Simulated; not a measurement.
# Sm2As2, r2SCAN +U: a self-consistent calculation at fixed positions

Program: an electronic-structure code (development build), plane waves with its own PAW datasets. The cell matches entry 9008714 of the Crystallography Open Database, at 0.973 times its volume per atom.

## Input

Lengths are in Å, energies in eV and positions fractional. Keys for the starting density, mixing and convergence are left out.

```yaml
crystal:
  lattice:
    - [2.933325, 2.933325, 5.86665]
    - [5.86665, 2.933325, 2.933325]
    - [2.933325, 5.86665, 2.933325]
  atoms:
    - { symbol: Sm, position: [0.0, 0.0, 0.0], spin: -5.0 }
    - { symbol: Sm, position: [0.5, 0.5, 0.5], spin: 5.0 }
    - { symbol: As, position: [0.25, 0.25, 0.25] }
    - { symbol: As, position: [0.75, 0.75, 0.75] }
kpoints:
  mp_grid: { grid: [5, 5, 5], shift: [0.0, 0.0, 0.0] }
magnetization:
  spin_polarized: true
scf:
  occupations: { method: fermi_dirac }
hamiltonian:
  pseudopotentials: { kind: paw }
  xc: r2scan
  hubbard:
    projectors: all-electron-ortho-atomic
    sites: [{ species: Sm, l: f, u_eff: 2.32 }]
basis:
  ecutwfc: 500
```

## Result

- Free energy: -26250.8979 eV per cell, -6562.7245 eV per atom (its zero depends on the PAW datasets)
- Energy extrapolated to zero smearing: -26250.8647 eV per cell
- Valence electrons: 62
- k-points at the start of the run: 63 (the crystal's symmetry wasn't imposed)
- Spin: collinear
- Total spin moment of the cell: about 0.0 μB

Electrons near each atom are the smooth valence density's integral over a sphere (radii in Å: Sm 1.40, As 1.40). The spheres may overlap, only waves up to 11 Å⁻¹ are summed, and the values aren't ionic charges. The spin moments are the program's own, from other spheres that don't overlap.

| Atom | Electrons | Spin moment, μB |
|---|---|---|
| Sm 1 | 13.65 | -5.21 |
| Sm 2 | 13.65 | 5.21 |
| As 3 | 14.31 | 0.00 |
| As 4 | 14.31 | 0.00 |

Long-wave Fourier components of the smooth valence density, as its integral over the cell times exp(-iG·r), in electrons:

| h k l | d, Å | Re | Im |
|---|---|---|---|
| 1 0 1 | 3.387 | -2.74 | 0.00 |
| 1 1 0 | 3.387 | -2.74 | 0.00 |
| 0 1 1 | 3.387 | -2.74 | 0.00 |
| 2 2 2 | 3.387 | -2.73 | 0.00 |
| 1 1 2 | 2.933 | 36.8 | 0.00 |
| 1 2 1 | 2.933 | 36.8 | 0.00 |
| 2 1 1 | 2.933 | 36.8 | 0.00 |
| 0 1 -1 | 2.074 | 25.5 | 0.00 |
| 1 0 -1 | 2.074 | 25.5 | 0.00 |
| 3 2 3 | 2.074 | 25.5 | 0.00 |
| 1 -1 0 | 2.074 | 25.5 | 0.00 |
| 2 3 3 | 2.074 | 25.5 | 0.00 |
| 3 3 2 | 2.074 | 25.5 | 0.00 |
| 0 0 2 | 1.769 | -4.35 | 0.00 |

This state isn't known to be the ground state. An open f shell has many self-consistent states, and a run often ends in a higher one.
